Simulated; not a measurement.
# LaSi2Co2, a composed functional: a self-consistent calculation at fixed positions

Program: an electronic-structure code (development build), plane waves with its own PAW datasets. The cell matches entry 1521864 of the Crystallography Open Database, at 0.972 times its volume per atom.

## Input

Lengths are in Å, energies in eV and positions fractional. Keys for the starting density, mixing and convergence are left out.

```yaml
crystal:
  lattice:
    - [0.0, 3.979818, 0.0]
    - [3.979818, 0.0, 0.0]
    - [1.989909, 1.989909, -4.992107]
  atoms:
    - { symbol: La, position: [0.0, 0.0, 0.0] }
    - { symbol: Si, position: [0.38, 0.38, 0.24] }
    - { symbol: Si, position: [0.62, 0.62, 0.76] }
    - { symbol: Co, position: [0.75, 0.25, 0.5] }
    - { symbol: Co, position: [0.25, 0.75, 0.5] }
kpoints:
  mp_grid: { grid: [5, 5, 4], shift: [0.5, 0.5, 0.5] }
magnetization:
  spin_polarized: false
scf:
  occupations: { method: fermi_dirac }
  lower_state_search: "off"
hamiltonian:
  pseudopotentials: { kind: paw }
  xc: { exchange: r2scan, correlation: pbe }
basis:
  ecutwfc: 500
```

## Result

- Free energy: -17806.8560 eV per cell, -3561.3712 eV per atom (its zero depends on the PAW datasets)
- Energy extrapolated to zero smearing: -17806.8101 eV per cell
- Valence electrons: 53
- k-points at the start of the run: 30
- Spin: not polarised

Electrons near each atom are the smooth valence density's integral over a sphere (radii in Å: La 1.40, Si 1.40, Co 1.39). The spheres may overlap, only waves up to 11 Å⁻¹ are summed, and the values aren't ionic charges.

| Atom | Electrons |
|---|---|
| La 1 | 8.32 |
| Si 2 | 3.75 |
| Si 3 | 3.75 |
| Co 4 | 16.82 |
| Co 5 | 16.82 |

Long-wave Fourier components of the smooth valence density, as its integral over the cell times exp(-iG·r), in electrons:

| h k l | d, Å | Re | Im |
|---|---|---|---|
| 0 0 1 | 4.992 | -22.6 | 0.00 |
| 0 1 0 | 3.697 | 2.90 | 0.00 |
| 0 1 1 | 3.697 | 2.90 | 0.00 |
| 1 0 0 | 3.697 | 2.90 | 0.00 |
| 1 0 1 | 3.697 | 2.90 | 0.00 |
| 1 1 1 | 2.814 | -19.1 | 0.00 |
| 1 -1 0 | 2.814 | -19.1 | 0.00 |
| 0 1 2 | 2.553 | 3.66 | 0.00 |
| 0 1 -1 | 2.553 | 3.66 | 0.00 |
| 1 0 2 | 2.553 | 3.66 | 0.00 |
| 1 0 -1 | 2.553 | 3.66 | 0.00 |
| 0 0 2 | 2.496 | 24.1 | 0.00 |
| 1 1 0 | 2.451 | 25.0 | 0.00 |
| 1 1 2 | 2.451 | 25.0 | 0.00 |

This state isn't known to be the ground state.
